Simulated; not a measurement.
# Sb2Te4Ni4, r2SCAN: a self-consistent calculation at fixed positions

Program: an electronic-structure code (development build), plane waves with its own PAW datasets. The cell matches entry 1533053 of the Crystallography Open Database, at 0.977 times its volume per atom.

## Input

Lengths are in Å, energies in eV and positions fractional. Keys for the starting density, mixing and convergence are left out.

```yaml
crystal:
  lattice:
    - [3.87273434, 0.0, 0.0]
    - [-1.93636717, 3.35388915, 0.0]
    - [0.0, 0.0, 15.51276677]
  atoms:
    - { symbol: Sb, position: [0.3333, 0.6667, 0.25] }
    - { symbol: Sb, position: [0.6666, 0.3333, 0.75] }
    - { symbol: Te, position: [0.3333, 0.6667, 0.58729] }
    - { symbol: Te, position: [0.6666, 0.3333, 0.08729] }
    - { symbol: Te, position: [0.3333, 0.6667, 0.91271] }
    - { symbol: Te, position: [0.6667, 0.3334, 0.41271] }
    - { symbol: Ni, position: [0.0, 0.0, 0.1658], spin: 2.0 }
    - { symbol: Ni, position: [0.0, 0.0, 0.6658], spin: -2.0 }
    - { symbol: Ni, position: [0.0, 0.0, 0.3342], spin: 2.0 }
    - { symbol: Ni, position: [0.0, 0.0, 0.8342], spin: -2.0 }
kpoints:
  mp_grid: { grid: [5, 5, 2], shift: [0.0, 0.0, 0.5] }
magnetization:
  spin_polarized: true
scf:
  occupations: { method: fermi_dirac, width: 0.0651 }
  lower_state_search: "off"
hamiltonian:
  pseudopotentials: { kind: paw }
  xc: r2scan
basis:
  ecutwfc: 500
```

## Result

- Free energy: -64361.2512 eV per cell, -6436.1251 eV per atom (its zero depends on the PAW datasets)
- Energy extrapolated to zero smearing: -64361.1966 eV per cell
- Valence electrons: 166
- k-points at the start of the run: 25
- Spin: collinear, with every site's spin moment under 0.01 μB

Electrons near each atom are the smooth valence density's integral over a sphere (radii in Å: Sb 1.40, Te 1.40, Ni 1.38). The spheres may overlap, only waves up to 11 Å⁻¹ are summed, and the values aren't ionic charges.

| Atom | Electrons |
|---|---|
| Sb 1 | 13.26 |
| Sb 2 | 13.26 |
| Te 3 | 14.17 |
| Te 4 | 14.17 |
| Te 5 | 14.17 |
| Te 6 | 14.17 |
| Ni 7 | 17.98 |
| Ni 8 | 17.98 |
| Ni 9 | 17.98 |
| Ni 10 | 17.98 |

Long-wave Fourier components of the smooth valence density, as its integral over the cell times exp(-iG·r), in electrons:

| h k l | d, Å | Re | Im |
|---|---|---|---|
| 0 0 2 | 7.756 | -34.3 | 0.00 |
| 0 0 4 | 3.878 | -36.5 | 0.00 |
| 0 1 0 | 3.354 | 27.3 | 0.00 |
| 1 0 0 | 3.354 | 27.3 | -0.01 |
| 1 -1 0 | 3.354 | 27.3 | -0.01 |
| 0 1 1 | 3.278 | -1.78 | 0.00 |
| 0 1 -1 | 3.278 | 1.79 | -0.01 |
| 1 0 1 | 3.278 | 1.78 | 0.00 |
| 1 0 -1 | 3.278 | -1.79 | 0.00 |
| 1 -1 1 | 3.278 | -1.78 | 0.00 |
| 1 -1 -1 | 3.278 | 1.78 | 0.00 |
| 0 1 2 | 3.078 | -26.8 | 0.00 |
| 0 1 -2 | 3.078 | -26.8 | 0.01 |
| 1 0 2 | 3.078 | -26.8 | 0.01 |

This state isn't known to be the ground state.
